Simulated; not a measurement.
# ClLuO4Bi2Br, BLYP: a self-consistent calculation at fixed positions

Program: an electronic-structure code (development build), plane waves with its own PAW datasets. The cell is a crystal's, with a point defect. It was generated, and needn't be a real material.

## Input

Lengths are in Å, energies in eV and positions fractional. Keys for the starting density, mixing and convergence are left out.

```yaml
crystal:
  lattice:
    - [4.114478, -0.056228, -0.134384]
    - [-0.056228, 4.096164, -0.064717]
    - [-0.311285, -0.14991, 9.62719]
  atoms:
    - { symbol: Cl, position: [0.996414, 0.002698, 0.499919] }
    - { symbol: Lu, position: [0.000838, 0.988445, 0.997027] }
    - { symbol: O, position: [0.522571, 0.008427, 0.851613] }
    - { symbol: O, position: [0.003846, 0.513641, 0.849764] }
    - { symbol: O, position: [0.486713, 0.976673, 0.149887] }
    - { symbol: O, position: [0.001768, 0.519559, 0.153712] }
    - { symbol: Bi, position: [0.510555, 0.491964, 0.715439] }
    - { symbol: Bi, position: [0.492732, 0.507842, 0.292743] }
    - { symbol: Br, position: [0.511309, 0.043548, 0.520635] }
kpoints:
  mp_grid: { grid: [5, 5, 2], shift: [0.0, 0.0, 0.0] }
magnetization:
  spin_polarized: false
scf:
  occupations: { method: fermi_dirac }
  lower_state_search: "off"
hamiltonian:
  pseudopotentials: { kind: paw }
  xc: blyp
basis:
  ecutwfc: 420
```

## Result

- Free energy: -45760.8491 eV per cell, -5084.5388 eV per atom (its zero depends on the PAW datasets)
- Energy extrapolated to zero smearing: -45760.8400 eV per cell
- Valence electrons: 93
- k-points at the start of the run: 26
- Spin: not polarised

Electrons near each atom are the smooth valence density's integral over a sphere (radii in Å: Cl 1.28, Lu 1.40, O 0.95, Bi 1.40, Br 1.40). The spheres may overlap, only waves up to 11 Å⁻¹ are summed, and the values aren't ionic charges.

| Atom | Electrons |
|---|---|
| Cl 1 | 6.77 |
| Lu 2 | 22.63 |
| O 3 | 5.59 |
| O 4 | 5.57 |
| O 5 | 5.55 |
| O 6 | 5.54 |
| Bi 7 | 12.69 |
| Bi 8 | 12.59 |
| Br 9 | 6.99 |

Long-wave Fourier components of the smooth valence density, as its integral over the cell times exp(-iG·r), in electrons:

| h k l | d, Å | Re | Im |
|---|---|---|---|
| 0 0 1 | 9.608 | 18.2 | 1.32 |
| 0 0 2 | 4.804 | 4.25 | 0.66 |
| 1 0 0 | 4.107 | 0.11 | 0.63 |
| 0 1 0 | 4.093 | 8.51 | 1.78 |
| 1 0 -1 | 3.869 | 25.4 | -0.11 |
| 0 1 -1 | 3.811 | 13.7 | 2.61 |
| 0 1 1 | 3.722 | 17.7 | 4.11 |
| 1 0 1 | 3.690 | 21.0 | -0.70 |
| 1 0 -2 | 3.228 | 33.5 | -0.78 |
| 0 0 3 | 3.203 | 4.06 | 1.75 |
| 0 1 -2 | 3.167 | 38.7 | 0.81 |
| 0 1 2 | 3.067 | 38.5 | -0.85 |
| 1 0 2 | 3.025 | 31.0 | 0.73 |
| 1 -1 0 | 2.942 | 15.1 | -2.01 |

This state isn't known to be the ground state.
